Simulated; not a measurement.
# Sr4W8, a composed functional: a self-consistent calculation at fixed positions

Program: an electronic-structure code (development build), plane waves with its own PAW datasets. The cell is disordered. It was generated, and needn't be a real material.

## Input

Lengths are in Å, energies in eV and positions fractional. Keys for the starting density, mixing and convergence are left out.

```yaml
crystal:
  lattice:
    - [5.844171, 0.541544, 0.501621]
    - [-1.425101, 6.717696, 0.948242]
    - [-0.259659, -0.47972, 6.504299]
  atoms:
    - { symbol: Sr, position: [0.818654, 0.79982, 0.186721] }
    - { symbol: Sr, position: [0.681108, 0.360675, 0.256417] }
    - { symbol: Sr, position: [0.149911, 0.30751, 0.997179] }
    - { symbol: Sr, position: [0.761146, 0.531624, 0.81037] }
    - { symbol: W, position: [0.633181, 0.1203, 0.914968] }
    - { symbol: W, position: [0.128778, 0.799667, 0.617677] }
    - { symbol: W, position: [0.020528, 0.120419, 0.400485] }
    - { symbol: W, position: [0.362748, 0.705246, 0.952292] }
    - { symbol: W, position: [0.616829, 0.879526, 0.60672] }
    - { symbol: W, position: [0.37946, 0.940841, 0.265517] }
    - { symbol: W, position: [0.379332, 0.258645, 0.611307] }
    - { symbol: W, position: [0.21727, 0.541631, 0.341706] }
kpoints:
  mp_grid: { grid: [3, 3, 3], shift: [0.5, 0.0, 0.5] }
magnetization:
  spin_polarized: false
scf:
  occupations: { method: cold, width: 0.0685 }
  lower_state_search: "off"
hamiltonian:
  pseudopotentials: { kind: paw }
  xc:
    exchange: { pbe: { weight: 1.0, kappa: 1.019, mu: 0.1428 } }
    correlation: lyp
basis:
  ecutwfc: 420
```

## Result

- Free energy: -96061.4478 eV per cell, -8005.1206 eV per atom (its zero depends on the PAW datasets)
- Energy extrapolated to zero smearing: -96061.4470 eV per cell
- Valence electrons: 152
- k-points at the start of the run: 14
- Spin: not polarised

Electrons near each atom are the smooth valence density's integral over a sphere (radii in Å: Sr 1.40, W 1.40). The spheres may overlap, only waves up to 11 Å⁻¹ are summed, and the values aren't ionic charges.

| Atom | Electrons |
|---|---|
| Sr 1 | 8.37 |
| Sr 2 | 8.43 |
| Sr 3 | 8.44 |
| Sr 4 | 8.46 |
| W 5 | 12.46 |
| W 6 | 12.44 |
| W 7 | 12.51 |
| W 8 | 12.50 |
| W 9 | 12.41 |
| W 10 | 12.55 |
| W 11 | 12.37 |
| W 12 | 12.40 |

Long-wave Fourier components of the smooth valence density, as its integral over the cell times exp(-iG·r), in electrons:

| h k l | d, Å | Re | Im |
|---|---|---|---|
| 0 1 0 | 6.875 | 12.1 | 5.75 |
| 0 0 1 | 6.503 | -9.11 | -4.12 |
| 1 0 0 | 5.853 | -13.9 | -14.1 |
| 0 1 1 | 4.919 | -12.4 | -0.87 |
| 1 -1 0 | 4.711 | -11.9 | 7.18 |
| 0 1 -1 | 4.551 | -7.27 | -0.80 |
| 1 0 1 | 4.455 | -16.3 | 1.13 |
| 1 0 -1 | 4.253 | -2.22 | 20.2 |
| 1 1 0 | 4.239 | -2.02 | 5.55 |
| 1 -1 -1 | 3.844 | -18.4 | 5.72 |
| 1 -1 1 | 3.787 | -3.89 | 6.06 |
| 1 1 1 | 3.692 | -6.69 | -8.81 |
| 0 2 0 | 3.437 | -11.9 | 4.32 |
| 1 1 -1 | 3.426 | 8.21 | 0.22 |

This state isn't known to be the ground state.
